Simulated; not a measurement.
# Pr2O4, PBE +U: a self-consistent calculation at fixed positions

Program: an electronic-structure code (development build), plane waves with its own PAW datasets. The cell is a known structure type with other elements put in, at an estimated volume. It was generated, and needn't be a real material.

## Input

Lengths are in Å, energies in eV and positions fractional. Keys for the starting density, mixing and convergence are left out.

```yaml
crystal:
  lattice:
    - [2.73989066, 2.73989066, 0.0]
    - [-2.73989066, 2.73989066, 0.0]
    - [0.0, 0.0, 5.47978133]
  atoms:
    - { symbol: Pr, position: [0.0, 0.0, 0.0], spin: 1.0 }
    - { symbol: Pr, position: [0.5, 0.5, 0.5], spin: 1.0 }
    - { symbol: O, position: [0.5, 0.0, 0.25] }
    - { symbol: O, position: [0.0, 0.5, 0.75] }
    - { symbol: O, position: [0.5, 0.0, 0.75] }
    - { symbol: O, position: [0.0, 0.5, 0.25] }
kpoints:
  mp_grid: { grid: [5, 5, 4], shift: [0.5, 0.5, 0.0] }
magnetization:
  spin_polarized: true
scf:
  occupations: { method: fermi_dirac, width: 0.0116 }
hamiltonian:
  pseudopotentials: { kind: paw }
  xc: pbe
  hubbard:
    projectors: all-electron-ortho-atomic
    sites: [{ species: Pr, l: f, u_eff: 3.95 }]
basis:
  ecutwfc: 420
```

## Result

- Free energy: -16144.7366 eV per cell, -2690.7894 eV per atom (its zero depends on the PAW datasets)
- Energy extrapolated to zero smearing: -16144.7366 eV per cell
- Valence electrons: 50
- k-points at the start of the run: 51 (the crystal's symmetry wasn't imposed)
- Spin: collinear
- Total spin moment of the cell: about 2.0 μB

Electrons near each atom are the smooth valence density's integral over a sphere (radii in Å: Pr 1.40, O 0.95). The spheres may overlap, only waves up to 11 Å⁻¹ are summed, and the values aren't ionic charges. The spin moments are the program's own, from other spheres that don't overlap.

| Atom | Electrons | Spin moment, μB |
|---|---|---|
| Pr 1 | 10.39 | 1.14 |
| Pr 2 | 10.39 | 1.14 |
| O 3 | 5.67 | -0.10 |
| O 4 | 5.67 | -0.10 |
| O 5 | 5.67 | -0.10 |
| O 6 | 5.67 | -0.10 |

Long-wave Fourier components of the smooth valence density, as its integral over the cell times exp(-iG·r), in electrons:

| h k l | d, Å | Re | Im |
|---|---|---|---|
| 0 1 1 | 3.164 | 11.8 | 0.00 |
| 0 1 -1 | 3.164 | 11.8 | 0.00 |
| 1 0 1 | 3.164 | 11.8 | 0.00 |
| 1 0 -1 | 3.164 | 11.8 | 0.00 |
| 0 0 2 | 2.740 | -7.54 | 0.00 |
| 1 1 0 | 2.740 | -7.54 | 0.00 |
| 1 -1 0 | 2.740 | -7.55 | 0.00 |
| 1 1 2 | 1.937 | 15.6 | 0.00 |
| 1 1 -2 | 1.937 | 15.6 | 0.00 |
| 1 -1 2 | 1.937 | 15.6 | 0.00 |
| 1 -1 -2 | 1.937 | 15.6 | 0.00 |
| 0 2 0 | 1.937 | 15.6 | 0.00 |
| 2 0 0 | 1.937 | 15.6 | 0.00 |
| 0 2 1 | 1.827 | -0.02 | 0.00 |

This state isn't known to be the ground state. An open f shell has many self-consistent states, and a run often ends in a higher one.
